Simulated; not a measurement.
# CsHgCl3, PBE: a self-consistent calculation at fixed positions

Program: an electronic-structure code (development build), plane waves with its own PAW datasets. The cell is strained, with displaced atoms. It was generated, and needn't be a real material.

## Input

Lengths are in Å, energies in eV and positions fractional. Keys for the starting density, mixing and convergence are left out.

```yaml
crystal:
  lattice:
    - [5.349088, 0.097151, -0.088777]
    - [0.097151, 5.484383, 0.165075]
    - [-0.088777, 0.165075, 5.551656]
  atoms:
    - { symbol: Cs, position: [0.958764, 0.987276, 0.016217], spin: 0.2 }
    - { symbol: Hg, position: [0.491299, 0.532669, 0.487583], spin: 0.2 }
    - { symbol: Cl, position: [0.993108, 0.541575, 0.535176], spin: 0.2 }
    - { symbol: Cl, position: [0.472982, 0.99353, 0.496482], spin: 0.2 }
    - { symbol: Cl, position: [0.504618, 0.484292, 0.954132], spin: 0.2 }
kpoints:
  mp_grid: { grid: [4, 4, 3], shift: [0.0, 0.5, 0.5] }
magnetization:
  spin_polarized: true
scf:
  occupations: { method: fermi_dirac, width: 0.0247 }
hamiltonian:
  pseudopotentials: { kind: paw }
  xc: pbe
basis:
  ecutwfc: 420
total_charge: 1.0
```

## Result

- Free energy: -22730.9685 eV per cell, -4546.1937 eV per atom (its zero depends on the PAW datasets)
- Energy extrapolated to zero smearing: -22730.9633 eV per cell
- Valence electrons: 49
- k-points at the start of the run: 24
- Spin: collinear
- Total spin moment of the cell: about 0.3 μB

Electrons near each atom are the smooth valence density's integral over a sphere (radii in Å: Cs 1.40, Hg 1.40, Cl 1.28). The spheres may overlap, only waves up to 11 Å⁻¹ are summed, and the values aren't ionic charges. The spin moments are the program's own, from other spheres that don't overlap.

| Atom | Electrons | Spin moment, μB |
|---|---|---|
| Cs 1 | 6.64 | 0.00 |
| Hg 2 | 18.27 | 0.01 |
| Cl 3 | 6.02 | 0.11 |
| Cl 4 | 6.03 | 0.06 |
| Cl 5 | 6.02 | 0.10 |

Long-wave Fourier components of the smooth valence density, as its integral over the cell times exp(-iG·r), in electrons:

| h k l | d, Å | Re | Im |
|---|---|---|---|
| 0 0 1 | 5.542 | -16.4 | 0.82 |
| 0 1 0 | 5.474 | -15.7 | 5.09 |
| 1 0 0 | 5.344 | -16.3 | 0.10 |
| 0 1 1 | 4.018 | 14.6 | -6.31 |
| 1 0 -1 | 3.914 | 14.6 | 2.20 |
| 1 1 0 | 3.897 | 14.4 | -0.37 |
| 1 0 1 | 3.783 | 14.2 | 3.07 |
| 0 1 -1 | 3.781 | 13.7 | -2.68 |
| 1 -1 0 | 3.755 | 13.9 | 2.01 |
| 1 1 1 | 3.216 | 0.91 | 2.38 |
| 1 -1 -1 | 3.208 | 0.88 | -0.69 |
| 1 1 -1 | 3.161 | 1.36 | 4.24 |
| 1 -1 1 | 3.018 | 1.57 | -2.54 |
| 0 0 2 | 2.771 | 22.2 | 1.87 |

This state isn't known to be the ground state.
